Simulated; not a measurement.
# Os4Ga8, a composed functional: a self-consistent calculation at fixed positions

Program: an electronic-structure code (development build), plane waves with its own PAW datasets. The cell is strained, with displaced atoms. It was generated, and needn't be a real material.

## Input

Lengths are in Å, energies in eV and positions fractional. Keys for the starting density, mixing and convergence are left out.

```yaml
crystal:
  lattice:
    - [-4.074663, 4.690225, 4.32186]
    - [-0.000812, -2.346932, 4.323068]
    - [4.076198, 2.347079, -0.000685]
  atoms:
    - { symbol: Os, position: [0.007528, 0.996627, 0.987548] }
    - { symbol: Os, position: [0.494282, 0.499519, 0.499947] }
    - { symbol: Os, position: [0.120723, 0.37917, 0.630114] }
    - { symbol: Os, position: [0.628099, 0.877526, 0.123953] }
    - { symbol: Ga, position: [0.333655, 0.66675, 0.997371] }
    - { symbol: Ga, position: [0.84094, 0.16148, 0.499939] }
    - { symbol: Ga, position: [0.159637, 0.841138, 0.500052] }
    - { symbol: Ga, position: [0.668154, 0.333626, 0.012188] }
    - { symbol: Ga, position: [0.29635, 0.208315, 0.133301] }
    - { symbol: Ga, position: [0.784996, 0.713784, 0.63248] }
    - { symbol: Ga, position: [0.458987, 0.037391, 0.626831] }
    - { symbol: Ga, position: [0.959753, 0.537786, 0.128818] }
kpoints:
  mp_grid: { grid: [3, 4, 4], shift: [0.0, 0.0, 0.5] }
magnetization:
  spin_polarized: false
scf:
  occupations: { method: fermi_dirac }
  lower_state_search: "off"
hamiltonian:
  pseudopotentials: { kind: paw }
  xc: { exchange: slater, correlation: lyp }
basis:
  ecutwfc: 420
```

## Result

- Free energy: -73450.0611 eV per cell, -6120.8384 eV per atom (its zero depends on the PAW datasets)
- Energy extrapolated to zero smearing: -73450.0588 eV per cell
- Valence electrons: 168
- k-points at the start of the run: 24
- Spin: not polarised

Electrons near each atom are the smooth valence density's integral over a sphere (radii in Å: Os 1.40, Ga 1.40). The spheres may overlap, only waves up to 11 Å⁻¹ are summed, and the values aren't ionic charges.

| Atom | Electrons |
|---|---|
| Os 1 | 15.06 |
| Os 2 | 15.03 |
| Os 3 | 15.04 |
| Os 4 | 15.06 |
| Ga 5 | 12.61 |
| Ga 6 | 12.63 |
| Ga 7 | 12.65 |
| Ga 8 | 12.59 |
| Ga 9 | 12.64 |
| Ga 10 | 12.60 |
| Ga 11 | 12.61 |
| Ga 12 | 12.59 |

Long-wave Fourier components of the smooth valence density, as its integral over the cell times exp(-iG·r), in electrons:

| h k l | d, Å | Re | Im |
|---|---|---|---|
| 1 0 0 | 7.357 | 0.68 | -0.54 |
| 0 1 0 | 4.703 | 1.02 | 0.36 |
| 0 0 1 | 4.538 | 0.13 | 0.52 |
| 1 1 0 | 4.323 | 0.00 | 0.04 |
| 1 0 -1 | 4.076 | -0.88 | -0.96 |
| 0 1 -1 | 3.681 | 2.74 | 0.73 |
| 1 0 1 | 3.680 | 1.32 | 3.12 |
| 1 -1 0 | 3.679 | 2.49 | 2.26 |
| 2 0 0 | 3.679 | 3.33 | -2.22 |
| 1 1 -1 | 3.645 | -0.85 | -0.13 |
| 2 1 0 | 3.182 | 1.32 | -2.19 |
| 2 0 -1 | 3.032 | -2.26 | -2.13 |
| 1 -1 1 | 3.025 | -2.98 | -0.05 |
| 2 1 -1 | 2.966 | -1.85 | -1.48 |

This state isn't known to be the ground state.
